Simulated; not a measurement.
# ScInAg2, r2SCAN: a self-consistent calculation at fixed positions

Program: an electronic-structure code (development build), plane waves with its own PAW datasets. The cell is strained, with displaced atoms. It was generated, and needn't be a real material.

## Input

Lengths are in Å, energies in eV and positions fractional. Keys for the starting density, mixing and convergence are left out.

```yaml
crystal:
  lattice:
    - [0.018581, 3.3, 3.33813]
    - [3.290101, 0.118173, 3.238538]
    - [3.383548, 3.293856, 0.024725]
  atoms:
    - { symbol: Sc, position: [0.452865, 0.448093, 0.558309] }
    - { symbol: In, position: [0.987514, 0.035768, 0.957062] }
    - { symbol: Ag, position: [0.257521, 0.272274, 0.183064] }
    - { symbol: Ag, position: [0.765729, 0.766648, 0.708712] }
kpoints:
  mp_grid: { grid: [5, 5, 5], shift: [0.5, 0.0, 0.5] }
magnetization:
  spin_polarized: false
scf:
  occupations: { method: fermi_dirac }
  lower_state_search: "off"
hamiltonian:
  pseudopotentials: { kind: paw }
  xc: r2scan
basis:
  ecutwfc: 500
```

## Result

- Free energy: -22960.3986 eV per cell, -5740.0996 eV per atom (its zero depends on the PAW datasets)
- Energy extrapolated to zero smearing: -22960.3743 eV per cell
- Valence electrons: 62
- k-points at the start of the run: 63
- Spin: not polarised

Electrons near each atom are the smooth valence density's integral over a sphere (radii in Å: Sc 1.40, In 1.40, Ag 1.40). The spheres may overlap, only waves up to 11 Å⁻¹ are summed, and the values aren't ionic charges.

| Atom | Electrons |
|---|---|
| Sc 1 | 9.79 |
| In 2 | 11.71 |
| Ag 3 | 18.33 |
| Ag 4 | 18.34 |

Long-wave Fourier components of the smooth valence density, as the integral over the cell of the density times exp(-iG·r), in electrons:

| h k l | d, Å | Re | Im |
|---|---|---|---|
| 1 1 1 | 3.850 | -0.83 | -1.18 |
| 1 0 0 | 3.820 | 2.62 | -1.56 |
| 0 0 1 | 3.808 | 3.96 | 5.96 |
| 0 1 0 | 3.667 | 1.20 | -4.29 |
| 0 1 1 | 3.325 | -11.3 | -5.78 |
| 1 1 0 | 3.273 | -12.8 | 8.03 |
| 1 0 1 | 3.235 | -11.3 | -4.73 |
| 1 0 -1 | 2.361 | 28.3 | -6.25 |
| 1 1 2 | 2.360 | 28.1 | 11.1 |
| 2 1 1 | 2.347 | 30.0 | 5.19 |
| 1 2 1 | 2.306 | 29.5 | 2.52 |
| 1 -1 0 | 2.279 | 29.7 | 2.51 |
| 0 1 -1 | 2.257 | 25.7 | -8.24 |
| 0 1 2 | 2.023 | -1.32 | 1.84 |

This state isn't known to be the ground state.
